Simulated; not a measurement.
# H, PBE: a self-consistent calculation at fixed positions

Program: an electronic-structure code (development build), plane waves with its own PAW datasets. The system is an isolated atom, molecule or cluster in a periodic box.

## Input

Lengths are in Å, energies in eV and positions fractional. Keys for the starting density, mixing and convergence are left out.

```yaml
crystal:
  lattice:
    - [8.793208, 0.0, 0.0]
    - [0.0, 11.712941, 0.0]
    - [0.0, 0.0, 10.780083]
  atoms:
    - { symbol: H, position: [0.461909, 0.220371, 0.408493] }
kpoints:
  mp_grid: { grid: [1, 1, 1], shift: [0.0, 0.0, 0.0] }
magnetization:
  spin_polarized: false
scf:
  occupations: { method: fermi_dirac }
  lower_state_search: "off"
hamiltonian:
  pseudopotentials: { kind: paw }
  xc: pbe
basis:
  ecutwfc: 420
```

## Result

- Free energy: -12.6254 eV per cell, -12.6254 eV per atom (its zero depends on the PAW datasets)
- Energy extrapolated to zero smearing: -12.5561 eV per cell
- Valence electrons: 1
- k-points at the start of the run: 1
- Spin: not polarised

Electrons near each atom are the smooth valence density's integral over a sphere (radii in Å: H 0.66). The spheres may overlap, only waves up to 11 Å⁻¹ are summed, and the values aren't ionic charges.

| Atom | Electrons |
|---|---|
| H 1 | 0.42 |

Long-wave Fourier components of the smooth valence density, as its integral over the cell times exp(-iG·r), in electrons:

| h k l | d, Å | Re | Im |
|---|---|---|---|
| 0 1 0 | 11.713 | 0.18 | -0.94 |
| 0 0 1 | 10.780 | -0.79 | -0.51 |
| 1 0 0 | 8.793 | -0.89 | -0.22 |
| 0 1 1 | 7.932 | -0.62 | 0.65 |
| 0 1 -1 | 7.932 | 0.34 | 0.83 |
| 1 1 0 | 7.032 | -0.36 | 0.80 |
| 1 -1 0 | 7.032 | 0.05 | -0.88 |
| 1 0 1 | 6.814 | 0.60 | 0.63 |
| 1 0 -1 | 6.814 | 0.82 | -0.29 |
| 1 1 1 | 5.890 | 0.70 | -0.45 |
| 1 1 -1 | 5.890 | -0.12 | -0.82 |
| 1 -1 1 | 5.890 | -0.49 | 0.67 |
| 1 -1 -1 | 5.890 | 0.41 | 0.72 |
| 0 2 0 | 5.856 | -0.77 | -0.30 |

This state isn't known to be the ground state.
